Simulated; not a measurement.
# Sr6N4H4, a composed functional: a self-consistent calculation at fixed positions

Program: an electronic-structure code (development build), plane waves with its own PAW datasets. The cell is a slab in vacuum. It was generated, and needn't be a real material.

## Input

Lengths are in Å, energies in eV and positions fractional. Keys for the starting density, mixing and convergence are left out.

```yaml
crystal:
  lattice:
    - [8.953368, 0.0, 0.0]
    - [-0.001567, 3.759398, 0.0]
    - [0.0, 0.0, 17.106252]
  atoms:
    - { symbol: Sr, position: [0.920918, 0.260223, 0.125828] }
    - { symbol: Sr, position: [0.59728, 0.744176, 0.453528] }
    - { symbol: "N", position: [0.768121, 0.239862, 0.372976] }
    - { symbol: "N", position: [0.777294, 0.758757, 0.187402] }
    - { symbol: "N", position: [0.141376, 0.243419, 0.031347] }
    - { symbol: "N", position: [0.79989, 0.74162, 0.042347] }
    - { symbol: H, position: [0.841789, 0.287354, 0.471309] }
    - { symbol: H, position: [0.6574, 0.744836, 0.112032] }
    - { symbol: H, position: [0.21639, 0.266521, 0.265079] }
    - { symbol: H, position: [0.324628, 0.735475, 0.308319] }
    - { symbol: Sr, position: [0.228582, 0.25763, 0.465865] }
    - { symbol: Sr, position: [0.286617, 0.707574, 0.110457] }
    - { symbol: Sr, position: [0.588045, 0.270127, 0.265596] }
    - { symbol: Sr, position: [0.927933, 0.783239, 0.319173] }
kpoints:
  mp_grid: { grid: [2, 5, 1], shift: [0.5, 0.0, 0.0] }
magnetization:
  spin_polarized: false
scf:
  occupations: { method: fermi_dirac }
  lower_state_search: "off"
hamiltonian:
  pseudopotentials: { kind: paw }
  xc: { exchange: r2scan, correlation: pbe }
basis:
  ecutwfc: 500
```

## Result

- Free energy: -22922.0837 eV per cell, -1637.2917 eV per atom (its zero depends on the PAW datasets)
- Energy extrapolated to zero smearing: -22921.9043 eV per cell
- Valence electrons: 84
- k-points at the start of the run: 5
- Spin: not polarised

Electrons near each atom are the smooth valence density's integral over a sphere (radii in Å: Sr 1.40, N 1.02, H 0.66). The spheres may overlap, only waves up to 11 Å⁻¹ are summed, and the values aren't ionic charges.

| Atom | Electrons |
|---|---|
| Sr 1 | 8.17 |
| Sr 2 | 7.99 |
| N 3 | 4.67 |
| N 4 | 4.61 |
| N 5 | 4.42 |
| N 6 | 4.30 |
| H 7 | 0.50 |
| H 8 | 0.48 |
| H 9 | 0.53 |
| H 10 | 0.53 |
| Sr 11 | 7.95 |
| Sr 12 | 8.01 |
| Sr 13 | 8.05 |
| Sr 14 | 8.09 |

Long-wave Fourier components of the smooth valence density, as its integral over the cell times exp(-iG·r), in electrons:

| h k l | d, Å | Re | Im |
|---|---|---|---|
| 0 0 1 | 17.106 | -1.83 | -49.3 |
| 1 0 0 | 8.953 | 6.08 | 10.9 |
| 0 0 2 | 8.553 | 7.05 | -2.82 |
| 1 0 1 | 7.933 | 23.1 | -6.44 |
| 1 0 -1 | 7.933 | -1.62 | 1.23 |
| 1 0 2 | 6.185 | -4.57 | -17.4 |
| 1 0 -2 | 6.185 | 6.92 | -5.67 |
| 0 0 3 | 5.702 | -4.26 | -20.1 |
| 1 0 3 | 4.809 | 1.79 | -0.48 |
| 1 0 -3 | 4.809 | 10.1 | 10.7 |
| 2 0 0 | 4.477 | -14.5 | 1.31 |
| 2 0 1 | 4.331 | 1.78 | 13.1 |
| 2 0 -1 | 4.331 | -6.92 | 2.65 |
| 0 0 4 | 4.277 | 0.86 | -3.79 |

This state isn't known to be the ground state.
